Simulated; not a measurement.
# Si2Zr2O8, RPBE: a self-consistent calculation at fixed positions

Program: an electronic-structure code (development build), plane waves with its own PAW datasets. The cell is strained, with displaced atoms. It was generated, and needn't be a real material.

## Input

Lengths are in Å, energies in eV and positions fractional. Keys for the starting density, mixing and convergence are left out.

```yaml
crystal:
  lattice:
    - [-3.299616, 3.298416, 2.976888]
    - [3.284995, -3.306757, 2.969949]
    - [3.289305, 3.296446, -2.986106]
  atoms:
    - { symbol: Si, position: [0.370095, 0.627778, 0.762519] }
    - { symbol: Si, position: [0.637393, 0.385604, 0.251461] }
    - { symbol: Zr, position: [0.875539, 0.133403, 0.760671] }
    - { symbol: Zr, position: [0.119678, 0.868514, 0.237274] }
    - { symbol: O, position: [0.281783, 0.198636, 0.076439] }
    - { symbol: O, position: [0.199915, 0.621098, 0.939727] }
    - { symbol: O, position: [0.627713, 0.188094, 0.428302] }
    - { symbol: O, position: [0.190826, 0.238464, 0.565162] }
    - { symbol: O, position: [0.737051, 0.805294, 0.931872] }
    - { symbol: O, position: [0.812507, 0.747711, 0.441307] }
    - { symbol: O, position: [0.387157, 0.805496, 0.569762] }
    - { symbol: O, position: [0.802621, 0.370346, 0.06472] }
kpoints:
  mp_grid: { grid: [4, 4, 4], shift: [0.5, 0.5, 0.5] }
magnetization:
  spin_polarized: false
scf:
  occupations: { method: methfessel_paxton, width: 0.0749 }
  lower_state_search: "off"
hamiltonian:
  pseudopotentials: { kind: paw }
  xc: rpbe
basis:
  ecutwfc: 420
```

## Result

- Free energy: -14228.6833 eV per cell, -1185.7236 eV per atom (its zero depends on the PAW datasets)
- Energy extrapolated to zero smearing: -14228.6833 eV per cell
- Valence electrons: 80
- k-points at the start of the run: 32
- Spin: not polarised

Electrons near each atom are the smooth valence density's integral over a sphere (radii in Å: Si 1.40, Zr 1.40, O 0.95). The spheres may overlap, only waves up to 11 Å⁻¹ are summed, and the values aren't ionic charges.

| Atom | Electrons |
|---|---|
| Si 1 | 7.26 |
| Si 2 | 7.80 |
| Zr 3 | 10.25 |
| Zr 4 | 10.24 |
| O 5 | 5.94 |
| O 6 | 6.00 |
| O 7 | 5.88 |
| O 8 | 5.84 |
| O 9 | 5.92 |
| O 10 | 5.91 |
| O 11 | 5.88 |
| O 12 | 5.97 |

Long-wave Fourier components of the smooth valence density, as the integral over the cell of the density times exp(-iG·r), in electrons:

| h k l | d, Å | Re | Im |
|---|---|---|---|
| 1 -1 0 | 4.663 | -0.22 | -0.04 |
| 0 0 1 | 4.649 | 1.23 | -0.27 |
| 0 1 -1 | 4.423 | -8.55 | -0.21 |
| 1 0 -1 | 4.421 | 8.03 | -0.36 |
| 1 0 0 | 4.410 | 7.12 | 0.63 |
| 0 1 0 | 4.399 | 8.24 | -0.15 |
| 1 -1 1 | 3.297 | -22.5 | 0.07 |
| 1 -1 -1 | 3.287 | 20.8 | -0.19 |
| 1 1 -1 | 2.973 | -0.51 | 1.11 |
| 1 -2 1 | 2.644 | 3.39 | -0.77 |
| 2 -1 0 | 2.643 | 3.56 | -1.04 |
| 0 1 -2 | 2.643 | 2.92 | 1.00 |
| 2 -1 -1 | 2.643 | -4.92 | 1.21 |
| 1 0 -2 | 2.640 | 4.92 | 0.10 |

This state isn't known to be the ground state.
